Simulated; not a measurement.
# Si4Ag4Gd2, PBE: a self-consistent calculation at fixed positions

Program: an electronic-structure code (development build), plane waves with its own PAW datasets. The cell is disordered. It was generated, and needn't be a real material.

## Input

Lengths are in Å, energies in eV and positions fractional. Keys for the starting density, mixing and convergence are left out.

```yaml
crystal:
  lattice:
    - [5.253383, -0.231749, 0.957951]
    - [0.649179, 6.521904, 0.196137]
    - [0.955692, -0.855061, 6.120452]
  atoms:
    - { symbol: Si, position: [0.519422, 0.927529, 0.898014] }
    - { symbol: Si, position: [0.944207, 0.848765, 0.467124] }
    - { symbol: Si, position: [0.145053, 0.332358, 0.510357] }
    - { symbol: Si, position: [0.162516, 0.747593, 0.083007] }
    - { symbol: Ag, position: [0.456276, 0.614074, 0.472098] }
    - { symbol: Ag, position: [0.699372, 0.202683, 0.527917] }
    - { symbol: Ag, position: [0.392631, 0.987264, 0.32878] }
    - { symbol: Ag, position: [0.781489, 0.5922, 0.731837] }
    - { symbol: Gd, position: [0.025602, 0.067402, 0.852918] }
    - { symbol: Gd, position: [0.42244, 0.350172, 0.052272] }
kpoints:
  mp_grid: { grid: [4, 3, 3], shift: [0.5, 0.5, 0.0] }
magnetization:
  spin_polarized: false
scf:
  occupations: { method: fermi_dirac }
  lower_state_search: "off"
hamiltonian:
  pseudopotentials: { kind: paw }
  xc: pbe
basis:
  ecutwfc: 420
```

## Result

- Free energy: -51554.0510 eV per cell, -5155.4051 eV per atom (its zero depends on the PAW datasets)
- Energy extrapolated to zero smearing: -51553.2218 eV per cell
- Valence electrons: 128
- k-points at the start of the run: 18
- Spin: not polarised

Electrons near each atom are the smooth valence density's integral over a sphere (radii in Å: Si 1.40, Ag 1.40, Gd 1.40). The spheres may overlap, only waves up to 11 Å⁻¹ are summed, and the values aren't ionic charges.

| Atom | Electrons |
|---|---|
| Si 1 | 3.56 |
| Si 2 | 3.45 |
| Si 3 | 3.48 |
| Si 4 | 3.43 |
| Ag 5 | 18.07 |
| Ag 6 | 18.15 |
| Ag 7 | 18.30 |
| Ag 8 | 18.29 |
| Gd 9 | 16.02 |
| Gd 10 | 15.99 |

Long-wave Fourier components of the smooth valence density, as its integral over the cell times exp(-iG·r), in electrons:

| h k l | d, Å | Re | Im |
|---|---|---|---|
| 0 1 0 | 6.500 | 2.88 | -9.14 |
| 0 0 1 | 5.858 | -20.6 | 9.05 |
| 1 0 0 | 5.020 | -25.9 | 4.62 |
| 1 0 1 | 4.674 | -11.2 | 12.7 |
| 0 1 -1 | 4.632 | 3.64 | 2.53 |
| 1 1 0 | 4.170 | 15.5 | -10.9 |
| 0 1 1 | 4.116 | 1.43 | -17.6 |
| 1 -1 1 | 3.804 | 27.4 | 7.35 |
| 1 -1 0 | 3.801 | 9.21 | -11.3 |
| 1 1 1 | 3.785 | 0.46 | 15.2 |
| 1 0 -1 | 3.299 | 40.3 | -37.1 |
| 0 2 0 | 3.250 | 11.9 | -25.2 |
| 1 1 -1 | 3.109 | -17.0 | 4.76 |
| 1 0 2 | 3.013 | -8.87 | -1.23 |

This state isn't known to be the ground state.
